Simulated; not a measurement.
# Cr4V2C4, PBE: a self-consistent calculation at fixed positions

Program: an electronic-structure code (development build), plane waves with its own PAW datasets. The cell is strained, with displaced atoms. It was generated, and needn't be a real material.

## Input

Lengths are in Å, energies in eV and positions fractional. Keys for the starting density, mixing and convergence are left out.

```yaml
crystal:
  lattice:
    - [2.908783, 0.019621, 0.030468]
    - [1.422478, -4.731314, 0.135878]
    - [-0.074719, 0.181901, -7.128389]
  atoms:
    - { symbol: Cr, position: [0.131976, 0.72276, 0.913402] }
    - { symbol: Cr, position: [0.897544, 0.294558, 0.443948] }
    - { symbol: Cr, position: [0.848769, 0.288272, 0.063448] }
    - { symbol: Cr, position: [0.137784, 0.69515, 0.539201] }
    - { symbol: V, position: [0.367676, 0.210613, 0.776518] }
    - { symbol: V, position: [0.631013, 0.772216, 0.2384] }
    - { symbol: C, position: [0.759808, 0.487107, 0.752993] }
    - { symbol: C, position: [0.230896, 0.514996, 0.24403] }
    - { symbol: C, position: [0.491409, 0.97438, 0.011715] }
    - { symbol: C, position: [0.532243, 0.980691, 0.487997] }
kpoints:
  mp_grid: { grid: [6, 4, 3], shift: [0.0, 0.5, 0.5] }
magnetization:
  spin_polarized: false
scf:
  occupations: { method: cold, width: 0.1798 }
  lower_state_search: "off"
hamiltonian:
  pseudopotentials: { kind: paw }
  xc: pbe
basis:
  ecutwfc: 420
```

## Result

- Free energy: -20339.6477 eV per cell, -2033.9648 eV per atom (its zero depends on the PAW datasets)
- Energy extrapolated to zero smearing: -20339.6461 eV per cell
- Valence electrons: 98
- k-points at the start of the run: 36
- Spin: not polarised

Electrons near each atom are the smooth valence density's integral over a sphere (radii in Å: Cr 1.40, V 1.40, C 1.06). The spheres may overlap, only waves up to 11 Å⁻¹ are summed, and the values aren't ionic charges.

| Atom | Electrons |
|---|---|
| Cr 1 | 14.16 |
| Cr 2 | 13.84 |
| Cr 3 | 13.97 |
| Cr 4 | 14.06 |
| V 5 | 13.05 |
| V 6 | 13.55 |
| C 7 | 3.93 |
| C 8 | 4.03 |
| C 9 | 4.13 |
| C 10 | 3.95 |

Long-wave Fourier components of the smooth valence density, as its integral over the cell times exp(-iG·r), in electrons:

| h k l | d, Å | Re | Im |
|---|---|---|---|
| 0 0 1 | 7.120 | 1.37 | -0.32 |
| 0 1 0 | 4.736 | -7.91 | 1.12 |
| 0 1 -1 | 4.040 | -1.29 | -2.26 |
| 0 1 1 | 3.854 | 6.65 | -0.68 |
| 0 0 2 | 3.560 | 11.0 | 5.23 |
| 0 1 -2 | 2.918 | -0.15 | -1.64 |
| 1 0 0 | 2.791 | 9.56 | -0.48 |
| 0 1 2 | 2.778 | -1.85 | -0.51 |
| 1 1 0 | 2.769 | 1.03 | -1.39 |
| 1 1 -1 | 2.612 | 15.4 | -0.77 |
| 1 0 -1 | 2.604 | -19.7 | 1.03 |
| 1 0 1 | 2.594 | 12.6 | 1.79 |
| 1 1 1 | 2.550 | -12.9 | 0.40 |
| 0 0 3 | 2.373 | -12.4 | -1.09 |

This state isn't known to be the ground state.
